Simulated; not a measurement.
# N4W3, LDA: a self-consistent calculation at fixed positions

Program: an electronic-structure code (development build), plane waves with its own PAW datasets. The cell matches entry 1542200 of the Crystallography Open Database, at 1.036 times its volume per atom.

## Input

Lengths are in Å, energies in eV and positions fractional. Keys for the starting density, mixing and convergence are left out.

```yaml
crystal:
  lattice:
    - [4.17119869, 0.0, 0.0]
    - [0.0, 4.17119869, 0.0]
    - [0.0, 0.0, 4.17119869]
  atoms:
    - { symbol: "N", position: [0.5, 0.5, 0.5] }
    - { symbol: "N", position: [0.5, 0.0, 0.0] }
    - { symbol: "N", position: [0.0, 0.5, 0.0] }
    - { symbol: "N", position: [0.0, 0.0, 0.5] }
    - { symbol: W, position: [0.5, 0.5, 0.0] }
    - { symbol: W, position: [0.0, 0.5, 0.5] }
    - { symbol: W, position: [0.5, 0.0, 0.5] }
kpoints:
  mp_grid: { grid: [4, 4, 4], shift: [0.5, 0.5, 0.5] }
magnetization:
  spin_polarized: false
scf:
  occupations: { method: fermi_dirac }
  lower_state_search: "off"
hamiltonian:
  pseudopotentials: { kind: paw }
  xc: lda
basis:
  ecutwfc: 420
```

## Result

- Free energy: -31887.2301 eV per cell, -4555.3186 eV per atom (its zero depends on the PAW datasets)
- Energy extrapolated to zero smearing: -31887.1704 eV per cell
- Valence electrons: 62
- k-points at the start of the run: 4
- Spin: not polarised

Electrons near each atom are the smooth valence density's integral over a sphere (radii in Å: N 1.02, W 1.40). The spheres may overlap, only waves up to 11 Å⁻¹ are summed, and the values aren't ionic charges.

| Atom | Electrons |
|---|---|
| N 1 | 5.36 |
| N 2 | 5.04 |
| N 3 | 5.04 |
| N 4 | 5.04 |
| W 5 | 13.13 |
| W 6 | 13.13 |
| W 7 | 13.13 |

Long-wave Fourier components of the smooth valence density, as its integral over the cell times exp(-iG·r), in electrons:

| h k l | d, Å | Re | Im |
|---|---|---|---|
| 0 0 1 | 4.171 | -9.55 | 0.00 |
| 0 1 0 | 4.171 | -9.55 | 0.00 |
| 1 0 0 | 4.171 | -9.55 | 0.00 |
| 0 1 1 | 2.950 | -7.13 | 0.00 |
| 0 1 -1 | 2.950 | -7.13 | 0.00 |
| 1 0 1 | 2.950 | -7.13 | 0.00 |
| 1 0 -1 | 2.950 | -7.13 | 0.00 |
| 1 1 0 | 2.950 | -7.13 | 0.00 |
| 1 -1 0 | 2.950 | -7.13 | 0.00 |
| 1 1 1 | 2.408 | 5.50 | 0.00 |
| 1 1 -1 | 2.408 | 5.50 | 0.00 |
| 1 -1 1 | 2.408 | 5.50 | 0.00 |
| 1 -1 -1 | 2.408 | 5.50 | 0.00 |
| 0 0 2 | 2.086 | 21.6 | 0.00 |

This state isn't known to be the ground state.
